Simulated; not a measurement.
# Sb6Rb2Hf2Ag2, r2SCAN: a self-consistent calculation at fixed positions

Program: an electronic-structure code (development build), plane waves with its own PAW datasets. The cell is a known structure type with other elements put in, then strained and with its atoms displaced. It was generated, and needn't be a real material.

## Input

Lengths are in Å, energies in eV and positions fractional. Keys for the starting density, mixing and convergence are left out.

```yaml
crystal:
  lattice:
    - [8.968085, -0.103904, 0.125623]
    - [-0.048697, 4.157638, 0.028903]
    - [-3.826368, 0.115304, 9.7281]
  atoms:
    - { symbol: Sb, position: [0.093114, 0.722992, 0.865343] }
    - { symbol: Sb, position: [0.905985, 0.261948, 0.137147] }
    - { symbol: Rb, position: [0.741947, 0.241114, 0.713711] }
    - { symbol: Rb, position: [0.262252, 0.743768, 0.285107] }
    - { symbol: Sb, position: [0.454873, 0.253901, 0.126852] }
    - { symbol: Sb, position: [0.545039, 0.737358, 0.873238] }
    - { symbol: Hf, position: [0.694672, 0.745021, 0.164509] }
    - { symbol: Hf, position: [0.298765, 0.260905, 0.825639] }
    - { symbol: Sb, position: [0.731714, 0.748604, 0.435776] }
    - { symbol: Sb, position: [0.272589, 0.240317, 0.567495] }
    - { symbol: Ag, position: [0.071008, 0.75561, 0.603526] }
    - { symbol: Ag, position: [0.9217, 0.246971, 0.396976] }
kpoints:
  mp_grid: { grid: [2, 4, 2], shift: [0.5, 0.5, 0.0] }
magnetization:
  spin_polarized: false
scf:
  occupations: { method: gaussian, width: 0.0157 }
  lower_state_search: "off"
hamiltonian:
  pseudopotentials: { kind: paw }
  xc: r2scan
basis:
  ecutwfc: 500
```

## Result

- Free energy: -92226.8336 eV per cell, -7685.5695 eV per atom (its zero depends on the PAW datasets)
- Energy extrapolated to zero smearing: -92226.8334 eV per cell
- Valence electrons: 198
- k-points at the start of the run: 8
- Spin: not polarised

Electrons near each atom are the smooth valence density's integral over a sphere (radii in Å: Sb 1.40, Rb 1.40, Hf 1.40, Ag 1.40). The spheres may overlap, only waves up to 11 Å⁻¹ are summed, and the values aren't ionic charges.

| Atom | Electrons |
|---|---|
| Sb 1 | 13.17 |
| Sb 2 | 13.18 |
| Rb 3 | 7.49 |
| Rb 4 | 7.49 |
| Sb 5 | 13.16 |
| Sb 6 | 13.17 |
| Hf 7 | 23.96 |
| Hf 8 | 23.99 |
| Sb 9 | 13.18 |
| Sb 10 | 13.21 |
| Ag 11 | 18.13 |
| Ag 12 | 18.14 |

Long-wave Fourier components of the smooth valence density, as its integral over the cell times exp(-iG·r), in electrons:

| h k l | d, Å | Re | Im |
|---|---|---|---|
| 0 0 1 | 9.780 | 3.92 | 0.90 |
| 1 0 0 | 8.391 | 8.26 | 0.52 |
| 1 0 -1 | 7.890 | -84.4 | -0.57 |
| 1 0 1 | 5.484 | 18.1 | 0.96 |
| 1 0 -2 | 5.075 | -4.00 | 1.65 |
| 0 0 2 | 4.890 | -13.5 | -1.83 |
| 2 0 -1 | 4.469 | -5.10 | -1.90 |
| 2 0 0 | 4.195 | -20.4 | 0.42 |
| 0 1 0 | 4.157 | -4.44 | -0.12 |
| 2 0 -2 | 3.945 | 24.6 | -0.13 |
| 0 1 1 | 3.845 | 0.52 | 0.20 |
| 0 1 -1 | 3.805 | -9.61 | 1.98 |
| 1 -1 0 | 3.749 | 28.9 | 1.18 |
| 1 -1 -1 | 3.720 | -17.4 | 0.79 |

This state isn't known to be the ground state.
